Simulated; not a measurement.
# DyO6C3H3, PBE: a self-consistent calculation at fixed positions

Program: an electronic-structure code (development build), plane waves with its own PAW datasets. The cell is disordered. It was generated, and needn't be a real material.

## Input

Lengths are in Å, energies in eV and positions fractional. Keys for the starting density, mixing and convergence are left out.

```yaml
crystal:
  lattice:
    - [4.913219, 0.390495, -0.091797]
    - [0.658674, 4.414948, 0.294439]
    - [-0.197279, -1.392623, 5.940029]
  atoms:
    - { symbol: Dy, position: [0.035158, 0.217604, 0.275987] }
    - { symbol: O, position: [0.464116, 0.538445, 0.239214] }
    - { symbol: O, position: [0.26529, 0.938542, 0.851478] }
    - { symbol: O, position: [0.671275, 0.589388, 0.987899] }
    - { symbol: O, position: [0.785173, 0.961562, 0.875802] }
    - { symbol: O, position: [0.642209, 0.730561, 0.497726] }
    - { symbol: O, position: [0.373876, 0.54136, 0.580615] }
    - { symbol: C, position: [0.152805, 0.366663, 0.768944] }
    - { symbol: C, position: [0.654314, 0.167016, 0.6115] }
    - { symbol: C, position: [0.007561, 0.815023, 0.602637] }
    - { symbol: H, position: [0.511512, 0.871284, 0.177155] }
    - { symbol: H, position: [0.801369, 0.600353, 0.744558] }
    - { symbol: H, position: [0.772547, 0.780186, 0.267485] }
kpoints:
  mp_grid: { grid: [4, 4, 3], shift: [0.5, 0.0, 0.5] }
magnetization:
  spin_polarized: false
scf:
  occupations: { method: fermi_dirac }
  lower_state_search: "off"
hamiltonian:
  pseudopotentials: { kind: paw }
  xc: pbe
basis:
  ecutwfc: 420
```

## Result

- Free energy: -14772.4209 eV per cell, -1136.3401 eV per atom (its zero depends on the PAW datasets)
- Energy extrapolated to zero smearing: -14771.9525 eV per cell
- Valence electrons: 71
- k-points at the start of the run: 24
- Spin: not polarised

Electrons near each atom are the smooth valence density's integral over a sphere (radii in Å: Dy 1.40, O 0.95, C 1.06, H 0.66). The spheres may overlap, only waves up to 11 Å⁻¹ are summed, and the values aren't ionic charges.

| Atom | Electrons |
|---|---|
| Dy 1 | 17.65 |
| O 2 | 5.34 |
| O 3 | 5.30 |
| O 4 | 5.29 |
| O 5 | 5.33 |
| O 6 | 5.39 |
| O 7 | 5.36 |
| C 8 | 3.03 |
| C 9 | 3.09 |
| C 10 | 3.19 |
| H 11 | 0.46 |
| H 12 | 0.45 |
| H 13 | 0.52 |

Long-wave Fourier components of the smooth valence density, as its integral over the cell times exp(-iG·r), in electrons:

| h k l | d, Å | Re | Im |
|---|---|---|---|
| 0 0 1 | 6.016 | -4.53 | -4.30 |
| 1 0 0 | 4.802 | 4.33 | 1.62 |
| 0 1 0 | 4.308 | -1.33 | -1.94 |
| 1 0 -1 | 3.814 | 1.65 | 10.3 |
| 0 1 -1 | 3.791 | 17.2 | -4.27 |
| 1 0 1 | 3.695 | -0.90 | -5.14 |
| 1 1 0 | 3.618 | 4.46 | -15.5 |
| 1 1 -1 | 3.337 | 15.0 | -1.99 |
| 0 1 1 | 3.271 | -8.46 | 5.40 |
| 0 0 2 | 3.008 | -8.93 | 5.25 |
| 1 -1 0 | 2.909 | 17.6 | 17.0 |
| 1 1 1 | 2.908 | -16.3 | -5.28 |
| 1 -1 1 | 2.711 | 10.0 | -14.5 |
| 0 1 -2 | 2.668 | -5.83 | 7.07 |

This state isn't known to be the ground state.
